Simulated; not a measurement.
# Ga2Y, a composed functional: a self-consistent calculation at fixed positions

Program: an electronic-structure code (development build), plane waves with its own PAW datasets. The cell is a crystal's, with a point defect. It was generated, and needn't be a real material.

## Input

Lengths are in Å, energies in eV and positions fractional. Keys for the starting density, mixing and convergence are left out.

```yaml
crystal:
  lattice:
    - [-3.021248, -0.027295, 2.960379]
    - [2.851657, -0.029494, 2.790788]
    - [-0.002199, 5.89377, -0.056789]
  atoms:
    - { symbol: Ga, position: [0.974735, 0.991739, 0.017803] }
    - { symbol: Ga, position: [0.507616, 0.555746, 0.471189] }
    - { symbol: "Y", position: [0.005523, 0.997138, 0.494272] }
kpoints:
  mp_grid: { grid: [4, 5, 3], shift: [0.0, 0.5, 0.0] }
magnetization:
  spin_polarized: false
scf:
  occupations: { method: fermi_dirac }
  lower_state_search: "off"
hamiltonian:
  pseudopotentials: { kind: paw }
  xc: { exchange: b88, correlation: vwn5 }
basis:
  ecutwfc: 420
```

## Result

- Free energy: -11561.4133 eV per cell, -3853.8044 eV per atom (its zero depends on the PAW datasets)
- Energy extrapolated to zero smearing: -11561.3488 eV per cell
- Valence electrons: 37
- k-points at the start of the run: 31
- Spin: not polarised

Electrons near each atom are the smooth valence density's integral over a sphere (radii in Å: Ga 1.40, Y 1.40). The spheres may overlap, only waves up to 11 Å⁻¹ are summed, and the values aren't ionic charges.

| Atom | Electrons |
|---|---|
| Ga 1 | 11.70 |
| Ga 2 | 11.97 |
| Y 3 | 8.96 |

Long-wave Fourier components of the smooth valence density, as its integral over the cell times exp(-iG·r), in electrons:

| h k l | d, Å | Re | Im |
|---|---|---|---|
| 0 0 1 | 5.893 | -8.67 | -3.75 |
| 1 0 0 | 4.229 | 7.04 | 1.95 |
| 0 1 0 | 3.989 | 7.42 | 4.28 |
| 1 0 -1 | 3.457 | 12.8 | 0.83 |
| 1 0 1 | 3.414 | 13.3 | 1.70 |
| 0 1 -1 | 3.326 | 11.9 | -3.22 |
| 0 1 1 | 3.281 | 13.1 | -2.55 |
| 0 0 2 | 2.946 | 22.2 | 1.62 |
| 1 -1 0 | 2.933 | 22.6 | 3.38 |
| 1 1 0 | 2.872 | 21.8 | -1.66 |
| 1 -1 1 | 2.627 | -3.44 | -3.84 |
| 1 -1 -1 | 2.624 | -4.51 | 1.14 |
| 1 1 -1 | 2.602 | -3.39 | 7.40 |
| 1 1 1 | 2.562 | -4.08 | 2.58 |

This state isn't known to be the ground state.
